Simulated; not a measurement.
# La4Co4Al2C2, PBE: a self-consistent calculation at fixed positions

Program: an electronic-structure code (development build), plane waves with its own PAW datasets. The cell is a slab in vacuum. It was generated, and needn't be a real material.

## Input

Lengths are in Å, energies in eV and positions fractional. Keys for the starting density, mixing and convergence are left out.

```yaml
crystal:
  lattice:
    - [5.902318, 0.0, 0.0]
    - [-1.586213, 3.873255, 0.0]
    - [0.0, 0.0, 18.572815]
  atoms:
    - { symbol: La, position: [0.09918, 0.738311, 0.053982] }
    - { symbol: La, position: [0.694906, 0.046169, 0.326825] }
    - { symbol: La, position: [0.574464, 0.479067, 0.157088] }
    - { symbol: La, position: [0.151339, 0.745207, 0.426563] }
    - { symbol: Co, position: [0.002869, 0.187056, 0.186321] }
    - { symbol: Co, position: [0.590969, 0.446263, 0.457783] }
    - { symbol: Co, position: [0.66267, 0.040466, 0.028528] }
    - { symbol: Co, position: [0.247042, 0.299791, 0.298315] }
    - { symbol: Al, position: [0.118481, 0.75083, 0.243497] }
    - { symbol: Al, position: [0.710851, 0.018592, 0.516902] }
    - { symbol: C, position: [0.84162, 0.09142, 0.108601] }
    - { symbol: C, position: [0.420015, 0.388224, 0.379618] }
kpoints:
  mp_grid: { grid: [4, 5, 1], shift: [0.0, 0.0, 0.0] }
magnetization:
  spin_polarized: false
scf:
  occupations: { method: fermi_dirac }
  lower_state_search: "off"
hamiltonian:
  pseudopotentials: { kind: paw }
  xc: pbe
basis:
  ecutwfc: 420
```

## Result

- Free energy: -47081.4997 eV per cell, -3923.4583 eV per atom (its zero depends on the PAW datasets)
- Energy extrapolated to zero smearing: -47081.3108 eV per cell
- Valence electrons: 126
- k-points at the start of the run: 11
- Spin: not polarised

Electrons near each atom are the smooth valence density's integral over a sphere (radii in Å: La 1.40, Co 1.39, Al 1.40, C 1.06). The spheres may overlap, only waves up to 11 Å⁻¹ are summed, and the values aren't ionic charges.

| Atom | Electrons |
|---|---|
| La 1 | 8.22 |
| La 2 | 8.25 |
| La 3 | 8.26 |
| La 4 | 8.23 |
| Co 5 | 17.37 |
| Co 6 | 17.11 |
| Co 7 | 16.71 |
| Co 8 | 17.20 |
| Al 9 | 2.33 |
| Al 10 | 1.90 |
| C 11 | 4.08 |
| C 12 | 4.02 |

Long-wave Fourier components of the smooth valence density, as its integral over the cell times exp(-iG·r), in electrons:

| h k l | d, Å | Re | Im |
|---|---|---|---|
| 0 0 1 | 18.573 | 0.69 | -73.4 |
| 0 0 2 | 9.286 | 9.51 | 0.10 |
| 0 0 3 | 6.191 | 1.57 | -23.0 |
| 1 0 0 | 5.462 | -4.40 | 7.63 |
| 1 0 1 | 5.240 | 7.70 | 4.75 |
| 1 0 -1 | 5.240 | 20.0 | 17.2 |
| 1 0 2 | 4.708 | -7.03 | 7.60 |
| 1 0 -2 | 4.708 | -32.4 | 38.5 |
| 0 0 4 | 4.643 | 12.2 | 1.17 |
| 1 0 3 | 4.096 | 6.12 | 5.11 |
| 1 0 -3 | 4.096 | -22.7 | -19.5 |
| 1 -1 0 | 3.942 | 12.3 | 12.3 |
| 0 1 0 | 3.873 | 1.72 | -28.2 |
| 1 -1 1 | 3.856 | -2.60 | 3.39 |

This state isn't known to be the ground state.
